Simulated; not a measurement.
# PdRb2Br6, RPBE +U: a self-consistent calculation at fixed positions

Program: an electronic-structure code (development build), plane waves with its own PAW datasets. The cell matches entry 1010637 of the Crystallography Open Database, at 0.985 times its volume per atom.

## Input

Lengths are in Å, energies in eV and positions fractional. Keys for the starting density, mixing and convergence are left out.

```yaml
crystal:
  lattice:
    - [0.0, 4.985378, 4.985378]
    - [4.985378, 0.0, 4.985378]
    - [4.985378, 4.985378, 0.0]
  atoms:
    - { symbol: Pd, position: [0.0, 0.0, 0.0] }
    - { symbol: Rb, position: [0.25, 0.25, 0.25] }
    - { symbol: Rb, position: [0.75, 0.75, 0.75] }
    - { symbol: Br, position: [0.75, 0.25, 0.25] }
    - { symbol: Br, position: [0.25, 0.75, 0.25] }
    - { symbol: Br, position: [0.25, 0.75, 0.75] }
    - { symbol: Br, position: [0.75, 0.25, 0.75] }
    - { symbol: Br, position: [0.25, 0.25, 0.75] }
    - { symbol: Br, position: [0.75, 0.75, 0.25] }
kpoints:
  mp_grid: { grid: [3, 3, 3], shift: [0.0, 0.0, 0.0] }
magnetization:
  spin_polarized: false
scf:
  occupations: { method: fermi_dirac, width: 0.0875 }
  lower_state_search: "off"
hamiltonian:
  pseudopotentials: { kind: paw }
  xc: rpbe
  hubbard:
    projectors: all-electron-ortho-atomic
    sites: [{ species: Pd, l: d, u_eff: 0.84 }]
basis:
  ecutwfc: 420
```

## Result

- Free energy: -30272.8489 eV per cell, -3363.6499 eV per atom (its zero depends on the PAW datasets)
- Energy extrapolated to zero smearing: -30272.8375 eV per cell
- Valence electrons: 78
- k-points at the start of the run: 4
- Spin: not polarised

Electrons near each atom are the smooth valence density's integral over a sphere (radii in Å: Pd 1.40, Rb 1.40, Br 1.40). The spheres may overlap, only waves up to 11 Å⁻¹ are summed, and the values aren't ionic charges.

| Atom | Electrons |
|---|---|
| Pd 1 | 17.35 |
| Rb 2 | 7.47 |
| Rb 3 | 7.47 |
| Br 4 | 6.09 |
| Br 5 | 6.09 |
| Br 6 | 6.09 |
| Br 7 | 6.09 |
| Br 8 | 6.09 |
| Br 9 | 6.09 |

Eigenvalues of the Hubbard occupation matrices (for one spin):

- Pd 1 4d: 0.71 0.71 0.99 0.99 0.99

Long-wave Fourier components of the smooth valence density, as its integral over the cell times exp(-iG·r), in electrons:

| h k l | d, Å | Re | Im |
|---|---|---|---|
| 0 1 0 | 5.757 | 15.7 | 0.00 |
| 1 0 0 | 5.757 | 15.7 | 0.00 |
| 1 1 1 | 5.757 | 15.7 | 0.00 |
| 0 0 1 | 5.757 | 15.7 | 0.00 |
| 0 1 1 | 4.985 | 12.1 | 0.00 |
| 1 0 1 | 4.985 | 12.1 | 0.00 |
| 1 1 0 | 4.985 | 12.1 | 0.00 |
| 1 -1 0 | 3.525 | 15.3 | 0.00 |
| 0 1 -1 | 3.525 | 15.3 | 0.00 |
| 1 0 -1 | 3.525 | 15.3 | 0.00 |
| 1 1 2 | 3.525 | 15.3 | 0.00 |
| 1 2 1 | 3.525 | 15.3 | 0.00 |
| 2 1 1 | 3.525 | 15.3 | 0.00 |
| 0 2 1 | 3.006 | 11.6 | 0.00 |

This state isn't known to be the ground state.
